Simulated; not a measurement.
# C8Ba4, r2SCAN: a self-consistent calculation at fixed positions

Program: an electronic-structure code (development build), plane waves with its own PAW datasets. The cell is a known structure type with other elements put in, at an estimated volume. It was generated, and needn't be a real material.

## Input

Lengths are in Å, energies in eV and positions fractional. Keys for the starting density, mixing and convergence are left out.

```yaml
crystal:
  lattice:
    - [6.828989, 0.0, 0.0]
    - [0.0, 4.190699, 0.0]
    - [0.0, 0.0, 7.900794]
  atoms:
    - { symbol: C, position: [0.043, 0.25, 0.174] }
    - { symbol: C, position: [0.457, 0.75, 0.674] }
    - { symbol: C, position: [0.543, 0.25, 0.326] }
    - { symbol: C, position: [0.957, 0.75, 0.826] }
    - { symbol: Ba, position: [0.26029, 0.25, 0.88863] }
    - { symbol: Ba, position: [0.23971, 0.75, 0.38863] }
    - { symbol: Ba, position: [0.76029, 0.25, 0.61137] }
    - { symbol: Ba, position: [0.73971, 0.75, 0.11137] }
    - { symbol: C, position: [0.646, 0.25, 0.9135] }
    - { symbol: C, position: [0.854, 0.75, 0.4135] }
    - { symbol: C, position: [0.146, 0.25, 0.5865] }
    - { symbol: C, position: [0.354, 0.75, 0.0865] }
kpoints:
  mp_grid: { grid: [3, 4, 3], shift: [0.5, 0.5, 0.0] }
magnetization:
  spin_polarized: false
scf:
  occupations: { method: fermi_dirac, width: 0.0419 }
  lower_state_search: "off"
hamiltonian:
  pseudopotentials: { kind: paw }
  xc: r2scan
basis:
  ecutwfc: 500
```

## Result

- Free energy: -25834.9397 eV per cell, -2152.9116 eV per atom (its zero depends on the PAW datasets)
- Energy extrapolated to zero smearing: -25834.8897 eV per cell
- Valence electrons: 72
- k-points at the start of the run: 8
- Spin: not polarised

Electrons near each atom are the smooth valence density's integral over a sphere (radii in Å: C 1.06, Ba 1.40). The spheres may overlap, only waves up to 11 Å⁻¹ are summed, and the values aren't ionic charges.

| Atom | Electrons |
|---|---|
| C 1 | 3.10 |
| C 2 | 3.10 |
| C 3 | 3.10 |
| C 4 | 3.10 |
| Ba 5 | 7.53 |
| Ba 6 | 7.53 |
| Ba 7 | 7.53 |
| Ba 8 | 7.53 |
| C 9 | 3.23 |
| C 10 | 3.23 |
| C 11 | 3.23 |
| C 12 | 3.23 |

Long-wave Fourier components of the smooth valence density, as its integral over the cell times exp(-iG·r), in electrons:

| h k l | d, Å | Re | Im |
|---|---|---|---|
| 1 0 1 | 5.167 | -2.40 | 0.00 |
| 1 0 -1 | 5.167 | -2.40 | 0.00 |
| 0 0 2 | 3.950 | 2.31 | 0.00 |
| 0 1 1 | 3.702 | 8.38 | 0.00 |
| 0 1 -1 | 3.702 | -8.38 | 0.00 |
| 1 0 2 | 3.420 | 7.30 | 0.00 |
| 1 0 -2 | 3.420 | -7.30 | 0.00 |
| 2 0 0 | 3.414 | -10.9 | 0.00 |
| 1 1 1 | 3.255 | -6.57 | 0.00 |
| 1 1 -1 | 3.255 | -6.57 | 0.00 |
| 1 -1 1 | 3.255 | 6.57 | 0.00 |
| 1 -1 -1 | 3.255 | 6.57 | 0.00 |
| 2 0 1 | 3.134 | -0.73 | 0.00 |
| 2 0 -1 | 3.134 | 0.73 | 0.00 |

This state isn't known to be the ground state.
